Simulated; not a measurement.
# Be4C2, PBE: a self-consistent calculation at fixed positions

Program: an electronic-structure code (development build), plane waves with its own PAW datasets. The cell is strained, with displaced atoms. It was generated, and needn't be a real material.

## Input

Lengths are in Å, energies in eV and positions fractional. Keys for the starting density, mixing and convergence are left out.

```yaml
crystal:
  lattice:
    - [-2.154511, -0.007296, 2.158384]
    - [2.146129, -0.000934, 2.150001]
    - [0.006362, 4.267271, -0.00823]
  atoms:
    - { symbol: Be, position: [0.046371, 0.491484, 0.258815] }
    - { symbol: Be, position: [0.414941, 0.996663, 0.736922] }
    - { symbol: Be, position: [0.991471, 0.477565, 0.782687] }
    - { symbol: Be, position: [0.487552, 0.985892, 0.239795] }
    - { symbol: C, position: [0.946874, 0.016217, 0.017101] }
    - { symbol: C, position: [0.506666, 0.509228, 0.512948] }
kpoints:
  mp_grid: { grid: [6, 6, 4], shift: [0.5, 0.5, 0.0] }
magnetization:
  spin_polarized: false
scf:
  occupations: { method: fermi_dirac }
  lower_state_search: "off"
hamiltonian:
  pseudopotentials: { kind: paw }
  xc: pbe
basis:
  ecutwfc: 420
```

## Result

- Free energy: -873.5119 eV per cell, -145.5853 eV per atom (its zero depends on the PAW datasets)
- Energy extrapolated to zero smearing: -873.5118 eV per cell
- Valence electrons: 16
- k-points at the start of the run: 72
- Spin: not polarised

Electrons near each atom are the smooth valence density's integral over a sphere (radii in Å: Be 1.31, C 1.06). The spheres may overlap, only waves up to 11 Å⁻¹ are summed, and the values aren't ionic charges.

| Atom | Electrons |
|---|---|
| Be 1 | 3.29 |
| Be 2 | 3.23 |
| Be 3 | 3.30 |
| Be 4 | 3.35 |
| C 5 | 4.25 |
| C 6 | 4.17 |

Long-wave Fourier components of the smooth valence density, as its integral over the cell times exp(-iG·r), in electrons:

| h k l | d, Å | Re | Im |
|---|---|---|---|
| 0 0 1 | 4.267 | 0.13 | -0.11 |
| 1 0 0 | 3.050 | -0.06 | 0.40 |
| 0 1 0 | 3.038 | 0.00 | -0.18 |
| 1 0 -1 | 2.487 | 3.83 | 0.90 |
| 1 0 1 | 2.475 | 3.99 | 0.31 |
| 0 1 -1 | 2.475 | 3.83 | 0.03 |
| 0 1 1 | 2.474 | 3.89 | -0.73 |
| 1 1 0 | 2.154 | 2.29 | 0.06 |
| 1 -1 0 | 2.150 | 2.18 | 0.73 |
| 0 0 2 | 2.134 | 2.23 | -0.55 |
| 1 1 -1 | 1.926 | -0.16 | 0.37 |
| 1 -1 -1 | 1.923 | -0.24 | 0.49 |
| 1 1 1 | 1.920 | 0.10 | 0.35 |
| 1 -1 1 | 1.918 | 0.01 | 0.47 |

This state isn't known to be the ground state.
